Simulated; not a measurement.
# Se2Lu2S, r2SCAN: a self-consistent calculation at fixed positions

Program: an electronic-structure code (development build), plane waves with its own PAW datasets. The cell is a crystal's, with a point defect. It was generated, and needn't be a real material.

## Input

Lengths are in Å, energies in eV and positions fractional. Keys for the starting density, mixing and convergence are left out.

```yaml
crystal:
  lattice:
    - [-3.02226, 5.993582, 2.913392]
    - [3.06539, -0.023102, 3.002726]
    - [3.056923, 3.02144, -0.014635]
  atoms:
    - { symbol: Se, position: [0.261487, 0.768544, 0.500376] }
    - { symbol: Se, position: [0.753913, 0.258675, 0.512788] }
    - { symbol: Lu, position: [0.997972, 0.963591, 0.006833] }
    - { symbol: Lu, position: [0.495479, 0.501327, 0.013528] }
    - { symbol: S, position: [0.19113, 0.191626, 0.310926] }
kpoints:
  mp_grid: { grid: [3, 5, 5], shift: [0.5, 0.5, 0.0] }
magnetization:
  spin_polarized: false
scf:
  occupations: { method: cold, width: 0.0205 }
hamiltonian:
  pseudopotentials: { kind: paw }
  xc: r2scan
basis:
  ecutwfc: 500
```

## Result

- Free energy: -41349.8172 eV per cell, -8269.9634 eV per atom (its zero depends on the PAW datasets)
- Energy extrapolated to zero smearing: -41349.8172 eV per cell
- Valence electrons: 88
- k-points at the start of the run: 38
- Spin: not polarised

Electrons near each atom are the smooth valence density's integral over a sphere (radii in Å: Se 1.40, Lu 1.40, S 1.32). The spheres may overlap, only waves up to 11 Å⁻¹ are summed, and the values aren't ionic charges.

| Atom | Electrons |
|---|---|
| Se 1 | 16.09 |
| Se 2 | 15.13 |
| Lu 3 | 22.91 |
| Lu 4 | 23.07 |
| S 5 | 6.86 |

Long-wave Fourier components of the smooth valence density, as its integral over the cell times exp(-iG·r), in electrons:

| h k l | d, Å | Re | Im |
|---|---|---|---|
| 1 0 0 | 6.889 | 1.14 | -5.14 |
| 0 1 1 | 3.676 | -3.53 | 5.46 |
| 1 0 1 | 3.657 | -3.84 | 0.45 |
| 0 1 0 | 3.640 | 1.45 | 0.99 |
| 1 -1 0 | 3.514 | 16.3 | -4.10 |
| 0 0 1 | 3.501 | 12.1 | -4.43 |
| 1 1 1 | 3.477 | 12.2 | 9.70 |
| 2 0 0 | 3.444 | 10.9 | 1.67 |
| 1 -1 -1 | 3.050 | 55.2 | 3.41 |
| 2 0 1 | 3.014 | 55.2 | -1.23 |
| 1 1 0 | 2.987 | 53.3 | -0.27 |
| 2 -1 0 | 2.788 | 1.01 | -6.65 |
| 1 0 -1 | 2.767 | 3.00 | 0.52 |
| 2 1 1 | 2.736 | 2.05 | 5.22 |

This state isn't known to be the ground state.
